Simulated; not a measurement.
# I2Sb2Se4Mn2, PBE: a self-consistent calculation at fixed positions

Program: an electronic-structure code (development build), plane waves with its own PAW datasets. The cell matches entry 2013470 of the Crystallography Open Database, at 0.985 times its volume per atom.

## Input

Lengths are in Å, energies in eV and positions fractional. Keys for the starting density, mixing and convergence are left out.

```yaml
crystal:
  lattice:
    - [0.0, 4.015306, 0.0]
    - [6.625519, -2.007653, 0.0]
    - [0.222827, 0.0, -10.050971]
  atoms:
    - { symbol: I, position: [0.36336, 0.72672, 0.9229] }
    - { symbol: I, position: [0.63664, 0.27328, 0.0771] }
    - { symbol: Sb, position: [0.29385, 0.5877, 0.31524] }
    - { symbol: Sb, position: [0.70615, 0.4123, 0.68476] }
    - { symbol: Se, position: [0.07442, 0.14884, 0.74199] }
    - { symbol: Se, position: [0.92558, 0.85116, 0.25801] }
    - { symbol: Se, position: [0.3611, 0.7222, 0.55477] }
    - { symbol: Se, position: [0.6389, 0.2778, 0.44523] }
    - { symbol: Mn, position: [0.0, 0.0, 0.5] }
    - { symbol: Mn, position: [0.0, 0.0, 0.0] }
kpoints:
  mp_grid: { grid: [5, 3, 2], shift: [0.5, 0.0, 0.5] }
magnetization:
  spin_polarized: false
scf:
  occupations: { method: fermi_dirac }
  lower_state_search: "off"
hamiltonian:
  pseudopotentials: { kind: paw }
  xc: pbe
basis:
  ecutwfc: 420
```

## Result

- Free energy: -57668.0163 eV per cell, -5766.8016 eV per atom (its zero depends on the PAW datasets)
- Energy extrapolated to zero smearing: -57667.7555 eV per cell
- Valence electrons: 158
- k-points at the start of the run: 15
- Spin: not polarised

Electrons near each atom are the smooth valence density's integral over a sphere (radii in Å: I 1.40, Sb 1.40, Se 1.40, Mn 1.40). The spheres may overlap, only waves up to 11 Å⁻¹ are summed, and the values aren't ionic charges.

| Atom | Electrons |
|---|---|
| I 1 | 15.07 |
| I 2 | 15.07 |
| Sb 3 | 12.98 |
| Sb 4 | 12.98 |
| Se 5 | 14.96 |
| Se 6 | 14.96 |
| Se 7 | 14.97 |
| Se 8 | 14.97 |
| Mn 9 | 14.07 |
| Mn 10 | 14.07 |

Long-wave Fourier components of the smooth valence density, as its integral over the cell times exp(-iG·r), in electrons:

| h k l | d, Å | Re | Im |
|---|---|---|---|
| 0 0 1 | 10.051 | -13.2 | 0.00 |
| 0 1 0 | 6.624 | 13.1 | 0.00 |
| 0 1 1 | 5.588 | 20.4 | 0.00 |
| 0 1 -1 | 5.475 | -3.45 | 0.00 |
| 0 0 2 | 5.026 | 19.1 | 0.00 |
| 0 1 2 | 4.047 | 1.37 | 0.00 |
| 0 1 -2 | 3.962 | 30.5 | 0.00 |
| 1 0 0 | 3.843 | 8.26 | 0.00 |
| 1 -1 0 | 3.843 | 8.26 | 0.00 |
| 1 0 1 | 3.597 | 9.71 | 0.00 |
| 1 -1 -1 | 3.597 | 9.71 | 0.00 |
| 1 0 -1 | 3.582 | -5.30 | 0.00 |
| 1 -1 1 | 3.582 | -5.30 | 0.00 |
| 0 0 3 | 3.350 | 12.2 | 0.00 |

This state isn't known to be the ground state.
